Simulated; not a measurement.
# S8Co8Tl4, r2SCAN: a self-consistent calculation at fixed positions

Program: an electronic-structure code (development build), plane waves with its own PAW datasets. The cell is a crystal's, with a point defect. It was generated, and needn't be a real material.

## Input

Lengths are in Å, energies in eV and positions fractional. Keys for the starting density, mixing and convergence are left out.

```yaml
crystal:
  lattice:
    - [0.045652, 7.240585, -0.217143]
    - [7.494866, 0.045652, -0.1527]
    - [2.017339, 2.009564, -6.484733]
  atoms:
    - { symbol: S, position: [0.158765, 0.193616, 0.293558] }
    - { symbol: S, position: [0.178794, 0.673213, 0.304804] }
    - { symbol: S, position: [0.681688, 0.183035, 0.29645] }
    - { symbol: S, position: [0.666326, 0.683304, 0.317493] }
    - { symbol: S, position: [0.296237, 0.304082, 0.700012] }
    - { symbol: S, position: [0.303026, 0.835008, 0.68659] }
    - { symbol: S, position: [0.826314, 0.308472, 0.692913] }
    - { symbol: Co, position: [0.837502, 0.811425, 0.710851] }
    - { symbol: Tl, position: [0.019946, 0.975513, 0.999273] }
    - { symbol: Tl, position: [0.01252, 0.485005, 0.006226] }
    - { symbol: Tl, position: [0.500487, 0.008784, 0.012854] }
    - { symbol: Tl, position: [0.503259, 0.528249, 0.981988] }
    - { symbol: Co, position: [0.343466, 0.12288, 0.508477] }
    - { symbol: S, position: [0.367324, 0.618287, 0.499206] }
    - { symbol: Co, position: [0.870846, 0.156804, 0.477849] }
    - { symbol: Co, position: [0.902258, 0.611017, 0.519931] }
    - { symbol: Co, position: [0.123245, 0.376162, 0.49999] }
    - { symbol: Co, position: [0.115273, 0.868757, 0.509656] }
    - { symbol: Co, position: [0.594173, 0.396414, 0.480916] }
    - { symbol: Co, position: [0.627626, 0.890715, 0.494293] }
kpoints:
  mp_grid: { grid: [3, 3, 3], shift: [0.5, 0.5, 0.0] }
magnetization:
  spin_polarized: false
scf:
  occupations: { method: gaussian, width: 0.034 }
  lower_state_search: "off"
hamiltonian:
  pseudopotentials: { kind: paw }
  xc: r2scan
basis:
  ecutwfc: 500
```

## Result

- Free energy: -94129.0321 eV per cell, -4706.4516 eV per atom (its zero depends on the PAW datasets)
- Energy extrapolated to zero smearing: -94129.0260 eV per cell
- Valence electrons: 236
- k-points at the start of the run: 14
- Spin: not polarised

Electrons near each atom are the smooth valence density's integral over a sphere (radii in Å: S 1.32, Co 1.39, Tl 1.40). The spheres may overlap, only waves up to 11 Å⁻¹ are summed, and the values aren't ionic charges.

| Atom | Electrons |
|---|---|
| S 1 | 5.66 |
| S 2 | 5.81 |
| S 3 | 5.61 |
| S 4 | 5.71 |
| S 5 | 5.75 |
| S 6 | 5.74 |
| S 7 | 5.67 |
| Co 8 | 16.85 |
| Tl 9 | 11.22 |
| Tl 10 | 11.23 |
| Tl 11 | 11.20 |
| Tl 12 | 11.20 |
| Co 13 | 17.29 |
| S 14 | 5.77 |
| Co 15 | 17.45 |
| Co 16 | 17.20 |
| Co 17 | 17.60 |
| Co 18 | 17.41 |
| Co 19 | 17.19 |
| Co 20 | 16.96 |

Long-wave Fourier components of the smooth valence density, as the integral over the cell of the density times exp(-iG·r), in electrons:

| h k l | d, Å | Re | Im |
|---|---|---|---|
| 0 1 0 | 7.109 | 7.98 | 1.56 |
| 1 0 0 | 6.852 | 18.6 | 8.98 |
| 0 0 1 | 6.380 | -86.3 | 9.65 |
| 0 1 1 | 5.738 | -18.3 | 11.8 |
| 1 0 1 | 5.677 | -17.3 | 2.22 |
| 1 -1 0 | 5.175 | 9.34 | -10.7 |
| 1 1 1 | 4.964 | 3.53 | -12.1 |
| 1 1 0 | 4.723 | -17.2 | 6.60 |
| 0 1 -1 | 4.140 | 9.07 | 4.92 |
| 1 0 -1 | 4.059 | -6.38 | -14.1 |
| 1 -1 1 | 4.047 | 6.08 | 21.9 |
| 1 -1 -1 | 3.991 | -9.30 | -2.58 |
| 0 2 1 | 3.633 | 12.9 | -19.5 |
| 0 2 0 | 3.555 | 9.31 | 18.1 |

This state isn't known to be the ground state. Spin polarisation was switched off, and a magnetic state may lie much lower.
